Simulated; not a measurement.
# Mn2V2As2, a composed functional: a self-consistent calculation at fixed positions

Program: an electronic-structure code (development build), plane waves with its own PAW datasets. The cell is strained, with displaced atoms. It was generated, and needn't be a real material.

## Input

Lengths are in Å, energies in eV and positions fractional. Keys for the starting density, mixing and convergence are left out.

```yaml
crystal:
  lattice:
    - [3.709933, -0.020806, 0.006315]
    - [-0.020806, 3.713802, -0.004249]
    - [0.011, -0.0074, 6.476231]
  atoms:
    - { symbol: Mn, position: [0.004507, 0.473708, 0.343765] }
    - { symbol: Mn, position: [0.510164, 0.023071, 0.650554] }
    - { symbol: V, position: [0.981376, 0.985209, 0.012447] }
    - { symbol: V, position: [0.520007, 0.507609, 0.001788] }
    - { symbol: As, position: [0.009777, 0.51861, 0.721874] }
    - { symbol: As, position: [0.503781, 0.985954, 0.274364] }
kpoints:
  mp_grid: { grid: [3, 3, 2], shift: [0, 0, 0] }
magnetization:
  spin_polarized: false
scf:
  occupations: { method: fermi_dirac }
hamiltonian:
  pseudopotentials: { kind: paw }
  xc:
    exchange: hjs_pbesol
    correlation: pbesol
    exx: { coeff: 0.177, omega: 0.293 }
basis:
  ecutwfc: 420
```

## Result

The hybrid ran on the mesh above. Its free energy and density were then corrected to a 5×5×3 mesh, by adding the change that a PBEsol run showed between the two meshes.

- Free energy: -23170.7925 eV per cell, -3861.7988 eV per atom (its zero depends on the PAW datasets)
- Valence electrons: 86
- k-points at the start of the run: 10
- Spin: not polarised

Electrons near each atom are the smooth valence density's integral over a sphere (radii in Å: Mn 1.40, V 1.40, As 1.40). The spheres may overlap, only waves up to 11 Å⁻¹ are summed, and the values aren't ionic charges.

| Atom | Electrons |
|---|---|
| Mn 1 | 14.46 |
| Mn 2 | 14.41 |
| V 3 | 12.44 |
| V 4 | 12.42 |
| As 5 | 14.36 |
| As 6 | 14.47 |

Long-wave Fourier components of the smooth valence density, as its integral over the cell times exp(-iG·r), in electrons:

| h k l | d, Å | Re | Im |
|---|---|---|---|
| 0 0 1 | 6.476 | 3.15 | -1.38 |
| 0 1 0 | 3.714 | 0.04 | 0.06 |
| 1 0 0 | 3.710 | 0.01 | 2.35 |
| 0 0 2 | 3.238 | -10.1 | -2.34 |
| 0 1 -1 | 3.225 | 0.28 | 6.36 |
| 1 0 1 | 3.224 | 0.21 | 4.24 |
| 0 1 1 | 3.218 | -0.59 | -0.68 |
| 1 0 -1 | 3.214 | -0.10 | -0.22 |
| 1 -1 0 | 2.639 | -22.2 | 1.19 |
| 1 1 0 | 2.610 | -22.1 | 1.97 |
| 1 -1 1 | 2.448 | 30.3 | -1.53 |
| 1 0 2 | 2.444 | 0.15 | 12.2 |
| 0 1 -2 | 2.443 | -0.04 | 12.3 |
| 1 -1 -1 | 2.441 | 23.3 | -0.41 |

This state isn't known to be the ground state.
